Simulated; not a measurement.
# Pd2Hg4, a composed functional: a self-consistent calculation at fixed positions

Program: an electronic-structure code (development build), plane waves with its own PAW datasets. The cell is a known structure type with other elements put in, at an estimated volume. It was generated, and needn't be a real material.

## Input

Lengths are in Å, energies in eV and positions fractional. Keys for the starting density, mixing and convergence are left out.

```yaml
crystal:
  lattice:
    - [-2.3324091, 3.71647082, 4.08618207]
    - [4.6648182, 0.0, 0.0]
    - [2.3324091, 3.71647082, -4.08618207]
  atoms:
    - { symbol: Pd, position: [0.8, 0.55, 0.7] }
    - { symbol: Pd, position: [0.2, 0.45, 0.3] }
    - { symbol: Hg, position: [0.22, 0.16, 0.9] }
    - { symbol: Hg, position: [0.6, 0.16, 0.28] }
    - { symbol: Hg, position: [0.78, 0.84, 0.1] }
    - { symbol: Hg, position: [0.4, 0.84, 0.72] }
kpoints:
  mp_grid: { grid: [4, 5, 4], shift: [0.5, 0.5, 0.5] }
magnetization:
  spin_polarized: false
scf:
  occupations: { method: fermi_dirac }
  lower_state_search: "off"
hamiltonian:
  pseudopotentials: { kind: paw }
  xc: { exchange: { b88: 0.51, rpw86: 0.49 }, correlation: pbe }
basis:
  ecutwfc: 420
```

## Result

- Free energy: -69504.4858 eV per cell, -11584.0810 eV per atom (its zero depends on the PAW datasets)
- Energy extrapolated to zero smearing: -69504.4453 eV per cell
- Valence electrons: 116
- k-points at the start of the run: 26
- Spin: not polarised

Electrons near each atom are the smooth valence density's integral over a sphere (radii in Å: Pd 1.40, Hg 1.40). The spheres may overlap, only waves up to 11 Å⁻¹ are summed, and the values aren't ionic charges.

| Atom | Electrons |
|---|---|
| Pd 1 | 16.92 |
| Pd 2 | 16.92 |
| Hg 3 | 18.60 |
| Hg 4 | 18.60 |
| Hg 5 | 18.60 |
| Hg 6 | 18.60 |

Long-wave Fourier components of the smooth valence density, as its integral over the cell times exp(-iG·r), in electrons:

| h k l | d, Å | Re | Im |
|---|---|---|---|
| 0 0 1 | 5.499 | 11.6 | 0.00 |
| 1 0 0 | 5.499 | -11.6 | 0.00 |
| 1 0 -1 | 4.086 | -3.14 | 0.00 |
| 0 1 0 | 4.051 | 5.82 | 0.00 |
| 1 -1 -1 | 4.051 | 5.82 | 0.00 |
| 1 0 1 | 3.716 | 15.3 | 0.00 |
| 0 1 -1 | 2.840 | 28.9 | 0.00 |
| 1 1 0 | 2.840 | -28.9 | 0.00 |
| 1 -1 -2 | 2.840 | 28.9 | 0.00 |
| 2 -1 -1 | 2.840 | -28.9 | 0.00 |
| 0 0 2 | 2.749 | -31.9 | 0.00 |
| 2 0 0 | 2.749 | -31.9 | 0.00 |
| 0 1 2 | 2.739 | 38.5 | 0.00 |
| 1 1 1 | 2.739 | 38.5 | 0.00 |

This state isn't known to be the ground state.
